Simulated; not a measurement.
# SbH6Na, Hartree-Fock: a self-consistent calculation at fixed positions

Program: an electronic-structure code (development build), plane waves with its own PAW datasets. The cell is a known structure type with other elements put in, at an estimated volume. It was generated, and needn't be a real material.

## Input

Lengths are in Å, energies in eV and positions fractional. Keys for the starting density, mixing and convergence are left out.

```yaml
crystal:
  lattice:
    - [0.0, 3.759901, 3.759901]
    - [3.759901, 0.0, 3.759901]
    - [3.759901, 3.759901, 0.0]
  atoms:
    - { symbol: Sb, position: [0.0, 0.0, 0.0] }
    - { symbol: H, position: [0.783, 0.217, 0.217] }
    - { symbol: H, position: [0.217, 0.783, 0.217] }
    - { symbol: H, position: [0.217, 0.783, 0.783] }
    - { symbol: H, position: [0.783, 0.217, 0.783] }
    - { symbol: H, position: [0.217, 0.217, 0.783] }
    - { symbol: H, position: [0.783, 0.783, 0.217] }
    - { symbol: Na, position: [0.5, 0.5, 0.5] }
kpoints:
  mp_grid: { grid: [3, 3, 3], shift: [0, 0, 0] }
magnetization:
  spin_polarized: false
scf:
  occupations: { method: fermi_dirac }
hamiltonian:
  pseudopotentials: { kind: paw }
  xc: hf
basis:
  ecutwfc: 420
```

## Result

The hybrid ran on the mesh above. Its free energy and density were then corrected to a 4×4×4 mesh, by adding the change that a PBE run showed between the two meshes.

- Free energy: -7990.0487 eV per cell, -998.7561 eV per atom (its zero depends on the PAW datasets)
- Valence electrons: 30
- k-points at the start of the run: 4
- Spin: not polarised

Electrons near each atom are the smooth valence density's integral over a sphere (radii in Å: Sb 1.40, H 0.66, Na 1.40). The spheres may overlap, only waves up to 11 Å⁻¹ are summed, and the values aren't ionic charges.

| Atom | Electrons |
|---|---|
| Sb 1 | 13.83 |
| H 2 | 0.80 |
| H 3 | 0.80 |
| H 4 | 0.80 |
| H 5 | 0.80 |
| H 6 | 0.80 |
| H 7 | 0.80 |
| Na 8 | 8.30 |

Long-wave Fourier components of the smooth valence density, as its integral over the cell times exp(-iG·r), in electrons:

| h k l | d, Å | Re | Im |
|---|---|---|---|
| 0 1 0 | 4.342 | 4.73 | 0.00 |
| 1 0 0 | 4.342 | 4.73 | 0.00 |
| 0 0 1 | 4.342 | 4.73 | 0.00 |
| 1 1 1 | 4.342 | 4.73 | 0.00 |
| 0 1 1 | 3.760 | 19.4 | 0.00 |
| 1 0 1 | 3.760 | 19.4 | 0.00 |
| 1 1 0 | 3.760 | 19.4 | 0.00 |
| 1 -1 0 | 2.659 | 13.0 | 0.00 |
| 0 1 -1 | 2.659 | 13.0 | 0.00 |
| 1 0 -1 | 2.659 | 13.0 | 0.00 |
| 1 2 1 | 2.659 | 13.0 | 0.00 |
| 2 1 1 | 2.659 | 13.0 | 0.00 |
| 1 1 2 | 2.659 | 13.0 | 0.00 |
| 0 2 1 | 2.267 | 0.75 | 0.00 |

This state isn't known to be the ground state.
